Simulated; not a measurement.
# CuDy, a composed functional: a self-consistent calculation at fixed positions

Program: an electronic-structure code (development build), plane waves with its own PAW datasets. The cell matches entry 1524193 of the Crystallography Open Database, at 1.030 times its volume per atom.

## Input

Lengths are in Å, energies in eV and positions fractional. Keys for the starting density, mixing and convergence are left out.

```yaml
crystal:
  lattice:
    - [3.49374056, 0.0, 0.0]
    - [0.0, 3.49374056, 0.0]
    - [0.0, 0.0, 3.49374056]
  atoms:
    - { symbol: Cu, position: [0.0, 0.0, 0.0], spin: 1.0 }
    - { symbol: Dy, position: [0.5, 0.5, 0.5], spin: 5.0 }
kpoints:
  mp_grid: { grid: [3, 3, 3], shift: [0, 0, 0] }
magnetization:
  spin_polarized: true
scf:
  occupations: { method: fermi_dirac }
hamiltonian:
  pseudopotentials: { kind: paw }
  xc:
    exchange: hjs_pbesol
    correlation: pbesol
    exx: { coeff: 0.279, omega: 0.186 }
basis:
  ecutwfc: 420
```

## Result

The hybrid ran on the mesh above. Its free energy and density were then corrected to a 5×5×5 mesh, by adding the change that a PBEsol run showed between the two meshes.

- Free energy: -17129.1659 eV per cell, -8564.5830 eV per atom (its zero depends on the PAW datasets)
- Valence electrons: 39
- Spin: collinear
- Total spin moment of the cell: about 4.9 μB

Electrons near each atom are the smooth valence density's integral over a sphere (radii in Å: Cu 1.40, Dy 1.40). The spheres may overlap, only waves up to 11 Å⁻¹ are summed, and the values aren't ionic charges. The spin moments are the program's own, from other spheres that don't overlap.

| Atom | Electrons | Spin moment, μB |
|---|---|---|
| Cu 1 | 18.48 | 0.09 |
| Dy 2 | 17.60 | 5.18 |

Long-wave Fourier components of the smooth valence density, as its integral over the cell times exp(-iG·r), in electrons:

| h k l | d, Å | Re | Im |
|---|---|---|---|
| 0 0 1 | 3.494 | 1.85 | 0.00 |
| 0 1 0 | 3.494 | 1.85 | 0.00 |
| 1 0 0 | 3.494 | 1.85 | 0.00 |
| 0 1 1 | 2.470 | 23.8 | 0.00 |
| 0 1 -1 | 2.470 | 23.9 | 0.00 |
| 1 0 1 | 2.470 | 23.8 | 0.00 |
| 1 0 -1 | 2.470 | 23.8 | 0.00 |
| 1 1 0 | 2.470 | 23.8 | 0.00 |
| 1 -1 0 | 2.470 | 23.8 | 0.00 |
| 1 1 1 | 2.017 | 2.73 | 0.00 |
| 1 1 -1 | 2.017 | 2.75 | 0.00 |
| 1 -1 1 | 2.017 | 2.75 | 0.00 |
| 1 -1 -1 | 2.017 | 2.73 | 0.00 |
| 0 0 2 | 1.747 | 17.2 | 0.00 |

This state isn't known to be the ground state. An open f shell has many self-consistent states, and a run often ends in a higher one.
